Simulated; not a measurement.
# Be8S7P, r2SCAN: a self-consistent calculation at fixed positions

Program: an electronic-structure code (development build), plane waves with its own PAW datasets. The cell is a crystal's, with a point defect. It was generated, and needn't be a real material.

## Input

Lengths are in Å, energies in eV and positions fractional. Keys for the starting density, mixing and convergence are left out.

```yaml
crystal:
  lattice:
    - [0.0, 4.90943303, 4.90943303]
    - [4.90943303, 0.0, 4.90943303]
    - [4.90943303, 4.90943303, 0.0]
  atoms:
    - { symbol: Be, position: [0.0, 0.0, 0.0] }
    - { symbol: Be, position: [0.0, 0.0, 0.5] }
    - { symbol: Be, position: [0.0, 0.5, 0.0] }
    - { symbol: Be, position: [0.0, 0.5, 0.5] }
    - { symbol: Be, position: [0.5, 0.0, 0.0] }
    - { symbol: Be, position: [0.5, 0.0, 0.5] }
    - { symbol: Be, position: [0.5, 0.5, 0.0] }
    - { symbol: Be, position: [0.5, 0.5, 0.5] }
    - { symbol: S, position: [0.125, 0.125, 0.125] }
    - { symbol: S, position: [0.125, 0.125, 0.625] }
    - { symbol: S, position: [0.125, 0.625, 0.125] }
    - { symbol: S, position: [0.125, 0.625, 0.625] }
    - { symbol: S, position: [0.625, 0.125, 0.125] }
    - { symbol: S, position: [0.625, 0.125, 0.625] }
    - { symbol: S, position: [0.625, 0.625, 0.125] }
    - { symbol: P, position: [0.625, 0.625, 0.625], spin: 1.06 }
kpoints:
  mp_grid: { grid: [3, 3, 3], shift: [0.0, 0.0, 0.0] }
magnetization:
  spin_polarized: true
scf:
  occupations: { method: fermi_dirac, width: 0.0111 }
hamiltonian:
  pseudopotentials: { kind: paw }
  xc: r2scan
basis:
  ecutwfc: 500
```

## Result

- Free energy: -7862.8199 eV per cell, -491.4262 eV per atom (its zero depends on the PAW datasets)
- Energy extrapolated to zero smearing: -7862.8182 eV per cell
- Valence electrons: 63
- k-points at the start of the run: 4
- Spin: collinear
- Total spin moment of the cell: about 0.8 μB

Electrons near each atom are the smooth valence density's integral over a sphere (radii in Å: Be 1.31, S 1.32, P 1.39). The spheres may overlap, only waves up to 11 Å⁻¹ are summed, and the values aren't ionic charges. The spin moments are the program's own, from other spheres that don't overlap.

| Atom | Electrons | Spin moment, μB |
|---|---|---|
| Be 1 | 2.27 | 0.00 |
| Be 2 | 2.27 | 0.00 |
| Be 3 | 2.27 | 0.00 |
| Be 4 | 2.31 | 0.02 |
| Be 5 | 2.27 | 0.00 |
| Be 6 | 2.31 | 0.02 |
| Be 7 | 2.31 | 0.02 |
| Be 8 | 2.31 | 0.02 |
| S 9 | 5.58 | 0.00 |
| S 10 | 5.56 | 0.03 |
| S 11 | 5.56 | 0.03 |
| S 12 | 5.56 | 0.03 |
| S 13 | 5.56 | 0.03 |
| S 14 | 5.56 | 0.03 |
| S 15 | 5.56 | 0.03 |
| P 16 | 4.74 | 0.18 |

Long-wave Fourier components of the smooth valence density, as its integral over the cell times exp(-iG·r), in electrons:

| h k l | d, Å | Re | Im |
|---|---|---|---|
| 0 0 1 | 5.669 | 0.64 | -0.65 |
| 0 1 0 | 5.669 | 0.64 | -0.65 |
| 1 0 0 | 5.669 | 0.64 | -0.65 |
| 1 1 1 | 5.669 | -0.64 | -0.65 |
| 0 1 1 | 4.909 | 0.00 | 0.89 |
| 1 0 1 | 4.909 | 0.00 | 0.89 |
| 1 1 0 | 4.909 | 0.00 | 0.89 |
| 0 1 -1 | 3.471 | -0.87 | 0.00 |
| 1 0 -1 | 3.471 | -0.87 | 0.00 |
| 1 1 2 | 3.471 | 0.87 | 0.00 |
| 1 -1 0 | 3.471 | -0.87 | 0.00 |
| 1 2 1 | 3.471 | 0.87 | 0.00 |
| 2 1 1 | 3.471 | 0.87 | 0.00 |
| 0 1 2 | 2.961 | -0.61 | -0.58 |

This state isn't known to be the ground state.
